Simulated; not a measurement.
# Nb6Sb2, RPBE: a self-consistent calculation at fixed positions

Program: an electronic-structure code (development build), plane waves with its own PAW datasets. The cell is a known structure type with other elements put in, at an estimated volume. It was generated, and needn't be a real material.

## Input

Lengths are in Å, energies in eV and positions fractional. Keys for the starting density, mixing and convergence are left out.

```yaml
crystal:
  lattice:
    - [5.128254, 0.0, 0.0]
    - [0.0, 5.128254, 0.0]
    - [0.0, 0.0, 5.128254]
  atoms:
    - { symbol: Nb, position: [0.25, 0.0, 0.5] }
    - { symbol: Nb, position: [0.5, 0.75, 0.0] }
    - { symbol: Nb, position: [0.75, 0.0, 0.5] }
    - { symbol: Nb, position: [0.5, 0.25, 0.0] }
    - { symbol: Nb, position: [0.0, 0.5, 0.75] }
    - { symbol: Nb, position: [0.0, 0.5, 0.25] }
    - { symbol: Sb, position: [0.0, 0.0, 0.0] }
    - { symbol: Sb, position: [0.5, 0.5, 0.5] }
kpoints:
  mp_grid: { grid: [4, 4, 4], shift: [0.0, 0.0, 0.0] }
magnetization:
  spin_polarized: false
scf:
  occupations: { method: cold, width: 0.235 }
  lower_state_search: "off"
hamiltonian:
  pseudopotentials: { kind: paw }
  xc: rpbe
basis:
  ecutwfc: 420
```

## Result

- Free energy: -40342.5687 eV per cell, -5042.8211 eV per atom (its zero depends on the PAW datasets)
- Energy extrapolated to zero smearing: -40342.5959 eV per cell
- Valence electrons: 108
- k-points at the start of the run: 10
- Spin: not polarised

Electrons near each atom are the smooth valence density's integral over a sphere (radii in Å: Nb 1.40, Sb 1.40). The spheres may overlap, only waves up to 11 Å⁻¹ are summed, and the values aren't ionic charges.

| Atom | Electrons |
|---|---|
| Nb 1 | 11.69 |
| Nb 2 | 11.69 |
| Nb 3 | 11.69 |
| Nb 4 | 11.69 |
| Nb 5 | 11.69 |
| Nb 6 | 11.69 |
| Sb 7 | 13.58 |
| Sb 8 | 13.58 |

Long-wave Fourier components of the smooth valence density, as its integral over the cell times exp(-iG·r), in electrons:

| h k l | d, Å | Re | Im |
|---|---|---|---|
| 0 1 1 | 3.626 | 3.91 | 0.00 |
| 0 1 -1 | 3.626 | 3.91 | 0.00 |
| 1 0 1 | 3.626 | 3.91 | 0.00 |
| 1 0 -1 | 3.626 | 3.91 | 0.00 |
| 1 1 0 | 3.626 | 3.91 | 0.00 |
| 1 -1 0 | 3.626 | 3.91 | 0.00 |
| 0 0 2 | 2.564 | 26.6 | 0.00 |
| 0 2 0 | 2.564 | 26.6 | 0.00 |
| 2 0 0 | 2.564 | 26.6 | 0.00 |
| 0 1 2 | 2.293 | 18.8 | 0.00 |
| 0 1 -2 | 2.293 | 18.8 | 0.00 |
| 0 2 1 | 2.293 | -18.8 | 0.00 |
| 0 2 -1 | 2.293 | -18.8 | 0.00 |
| 1 0 2 | 2.293 | -18.8 | 0.00 |

This state isn't known to be the ground state.
